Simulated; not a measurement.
# BaTiO3, r2SCAN0: a self-consistent calculation at fixed positions

Program: an electronic-structure code (development build), plane waves with its own PAW datasets. The cell matches entry 2100858 of the Crystallography Open Database, at 0.986 times its volume per atom.

## Input

Lengths are in Å, energies in eV and positions fractional. Keys for the starting density, mixing and convergence are left out.

```yaml
crystal:
  lattice:
    - [3.98110279, 0.0, 0.0]
    - [0.0, 3.98110279, 0.0]
    - [0.0, 0.0, 3.99921771]
  atoms:
    - { symbol: Ba, position: [0.0, 0.0, 0.0] }
    - { symbol: Ti, position: [0.5, 0.5, 0.482], spin: 1.0 }
    - { symbol: O, position: [0.5, 0.5, 0.016] }
    - { symbol: O, position: [0.5, 0.0, 0.515] }
    - { symbol: O, position: [0.0, 0.5, 0.515] }
kpoints:
  mp_grid: { grid: [3, 3, 3], shift: [0, 0, 0] }
magnetization:
  spin_polarized: true
scf:
  occupations: { method: cold, width: 0.0983 }
hamiltonian:
  pseudopotentials: { kind: paw }
  xc: r2scan0
basis:
  ecutwfc: 500
```

## Result

The hybrid ran on the mesh above. Its free energy and density were then corrected to a 5×5×5 mesh, by adding the change that an r2SCAN run showed between the two meshes.

- Free energy: -10181.4287 eV per cell, -2036.2857 eV per atom (its zero depends on the PAW datasets)
- Valence electrons: 40
- k-points at the start of the run: 6
- Spin: collinear, with every site's spin moment under 0.01 μB

Electrons near each atom are the smooth valence density's integral over a sphere (radii in Å: Ba 1.40, Ti 1.40, O 0.95). The spheres may overlap, only waves up to 11 Å⁻¹ are summed, and the values aren't ionic charges.

| Atom | Electrons |
|---|---|
| Ba 1 | 7.43 |
| Ti 2 | 11.69 |
| O 3 | 5.79 |
| O 4 | 5.78 |
| O 5 | 5.78 |

Long-wave Fourier components of the smooth valence density, as its integral over the cell times exp(-iG·r), in electrons:

| h k l | d, Å | Re | Im |
|---|---|---|---|
| 0 0 1 | 3.999 | -8.42 | -0.53 |
| 0 1 0 | 3.981 | -8.46 | 0.00 |
| 1 0 0 | 3.981 | -8.46 | 0.00 |
| 0 1 1 | 2.821 | 5.34 | 1.23 |
| 0 1 -1 | 2.821 | 5.34 | -1.23 |
| 1 0 1 | 2.821 | 5.34 | 1.23 |
| 1 0 -1 | 2.821 | 5.34 | -1.23 |
| 1 1 0 | 2.815 | 5.33 | 0.00 |
| 1 -1 0 | 2.815 | 5.33 | 0.00 |
| 1 1 1 | 2.302 | 7.15 | -1.71 |
| 1 1 -1 | 2.302 | 7.15 | 1.71 |
| 1 -1 1 | 2.302 | 7.15 | -1.71 |
| 1 -1 -1 | 2.302 | 7.15 | 1.71 |
| 0 0 2 | 2.000 | 14.5 | -0.74 |

This state isn't known to be the ground state. A hybrid can settle in a wrong state on a partly filled d or f shell, so these values are doubtful.
